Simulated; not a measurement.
# Au3Be4, r2SCAN: a self-consistent calculation at fixed positions

Program: an electronic-structure code (development build), plane waves with its own PAW datasets. The cell is a crystal's, with a point defect. It was generated, and needn't be a real material.

## Input

Lengths are in Å, energies in eV and positions fractional. Keys for the starting density, mixing and convergence are left out.

```yaml
crystal:
  lattice:
    - [4.785512, 0.026451, -0.145973]
    - [0.026451, 4.861781, -0.010867]
    - [-0.145973, -0.010867, 4.613217]
  atoms:
    - { symbol: Au, position: [0.334277, 0.851918, 0.653458] }
    - { symbol: Au, position: [0.686901, 0.344973, 0.899667] }
    - { symbol: Au, position: [0.846666, 0.629332, 0.35652] }
    - { symbol: Be, position: [0.831068, 0.821405, 0.852388] }
    - { symbol: Be, position: [0.646677, 0.16289, 0.371018] }
    - { symbol: Be, position: [0.335116, 0.642609, 0.108677] }
    - { symbol: Be, position: [0.127677, 0.331093, 0.677272] }
kpoints:
  mp_grid: { grid: [4, 4, 4], shift: [0.5, 0.0, 0.0] }
magnetization:
  spin_polarized: false
scf:
  occupations: { method: fermi_dirac }
  lower_state_search: "off"
hamiltonian:
  pseudopotentials: { kind: paw }
  xc: r2scan
basis:
  ecutwfc: 500
```

## Result

- Free energy: -39862.7285 eV per cell, -5694.6755 eV per atom (its zero depends on the PAW datasets)
- Energy extrapolated to zero smearing: -39862.6925 eV per cell
- Valence electrons: 65
- k-points at the start of the run: 32
- Spin: not polarised

Electrons near each atom are the smooth valence density's integral over a sphere (radii in Å: Au 1.40, Be 1.31). The spheres may overlap, only waves up to 11 Å⁻¹ are summed, and the values aren't ionic charges.

| Atom | Electrons |
|---|---|
| Au 1 | 17.94 |
| Au 2 | 18.06 |
| Au 3 | 18.04 |
| Be 4 | 1.79 |
| Be 5 | 1.67 |
| Be 6 | 1.68 |
| Be 7 | 1.66 |

Long-wave Fourier components of the smooth valence density, as its integral over the cell times exp(-iG·r), in electrons:

| h k l | d, Å | Re | Im |
|---|---|---|---|
| 0 1 0 | 4.862 | -10.3 | 10.9 |
| 1 0 0 | 4.778 | -4.85 | 13.8 |
| 0 0 1 | 4.607 | -5.53 | 9.99 |
| 1 1 0 | 3.426 | 4.85 | -15.5 |
| 1 0 -1 | 3.424 | -15.4 | 22.1 |
| 1 -1 0 | 3.390 | -17.3 | -23.7 |
| 0 1 -1 | 3.351 | -9.93 | -27.6 |
| 0 1 1 | 3.337 | 0.09 | -9.87 |
| 1 0 1 | 3.218 | 5.34 | -3.72 |
| 1 1 -1 | 2.814 | 4.85 | -12.5 |
| 1 -1 -1 | 2.785 | 2.49 | 13.5 |
| 1 1 1 | 2.689 | 20.6 | 21.7 |
| 1 -1 1 | 2.678 | -1.74 | -12.9 |
| 0 2 0 | 2.431 | -6.94 | 8.19 |

This state isn't known to be the ground state.
